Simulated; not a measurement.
# Ag2Cs2Cl6, PBE0: a self-consistent calculation at fixed positions

Program: an electronic-structure code (development build), plane waves with its own PAW datasets. The cell is a known structure type with other elements put in, then strained and with its atoms displaced. It was generated, and needn't be a real material.

## Input

Lengths are in Å, energies in eV and positions fractional. Keys for the starting density, mixing and convergence are left out.

```yaml
crystal:
  lattice:
    - [0.011265, 7.468346, -0.006913]
    - [7.472175, 0.011265, 0.00083]
    - [3.741101, 3.744962, -5.55422]
  atoms:
    - { symbol: Ag, position: [0.957337, 0.94252, 0.032459] }
    - { symbol: Ag, position: [0.550105, 0.48833, 0.958964] }
    - { symbol: Cs, position: [0.735123, 0.252496, 0.508331] }
    - { symbol: Cs, position: [0.280138, 0.774065, 0.480228] }
    - { symbol: Cl, position: [0.257184, 0.244777, 0.458588] }
    - { symbol: Cl, position: [0.734217, 0.715769, 0.553392] }
    - { symbol: Cl, position: [0.22561, 0.202183, 0.987215] }
    - { symbol: Cl, position: [0.200549, 0.778674, 0.989081] }
    - { symbol: Cl, position: [0.783868, 0.76572, 0.002294] }
    - { symbol: Cl, position: [0.79627, 0.192158, 0.994204] }
kpoints:
  mp_grid: { grid: [2, 2, 2], shift: [0, 0, 0] }
magnetization:
  spin_polarized: false
scf:
  occupations: { method: fermi_dirac }
hamiltonian:
  pseudopotentials: { kind: paw }
  xc: pbe0
basis:
  ecutwfc: 420
```

## Result

The hybrid ran on the mesh above. Its free energy and density were then corrected to a 3×3×3 mesh, by adding the change that a PBE run showed between the two meshes.

- Free energy: -33027.0070 eV per cell, -3302.7007 eV per atom (its zero depends on the PAW datasets)
- Valence electrons: 98
- k-points at the start of the run: 8
- Spin: not polarised

Electrons near each atom are the smooth valence density's integral over a sphere (radii in Å: Ag 1.40, Cs 1.40, Cl 1.28). The spheres may overlap, only waves up to 11 Å⁻¹ are summed, and the values aren't ionic charges.

| Atom | Electrons |
|---|---|
| Ag 1 | 18.67 |
| Ag 2 | 17.95 |
| Cs 3 | 6.68 |
| Cs 4 | 6.68 |
| Cl 5 | 6.19 |
| Cl 6 | 6.30 |
| Cl 7 | 6.16 |
| Cl 8 | 6.30 |
| Cl 9 | 6.48 |
| Cl 10 | 6.31 |

Long-wave Fourier components of the smooth valence density, as its integral over the cell times exp(-iG·r), in electrons:

| h k l | d, Å | Re | Im |
|---|---|---|---|
| 1 0 1 | 6.202 | 4.35 | 2.30 |
| 0 1 0 | 6.200 | 4.25 | 4.87 |
| 0 1 1 | 6.198 | 4.32 | -2.28 |
| 1 0 0 | 6.191 | 3.14 | 9.57 |
| 0 0 1 | 5.551 | 31.5 | 1.84 |
| 1 1 1 | 5.290 | 31.4 | 10.1 |
| 1 -1 0 | 5.274 | 32.5 | -9.93 |
| 1 1 2 | 3.832 | 29.2 | 6.73 |
| 1 1 0 | 3.828 | 25.7 | 2.80 |
| 1 -1 1 | 3.826 | 29.6 | -4.92 |
| 1 -1 -1 | 3.821 | 26.8 | -7.10 |
| 0 2 1 | 3.736 | 27.4 | 9.74 |
| 2 0 1 | 3.734 | 28.6 | -1.30 |
| 1 0 2 | 3.318 | 9.10 | -4.37 |

This state isn't known to be the ground state.
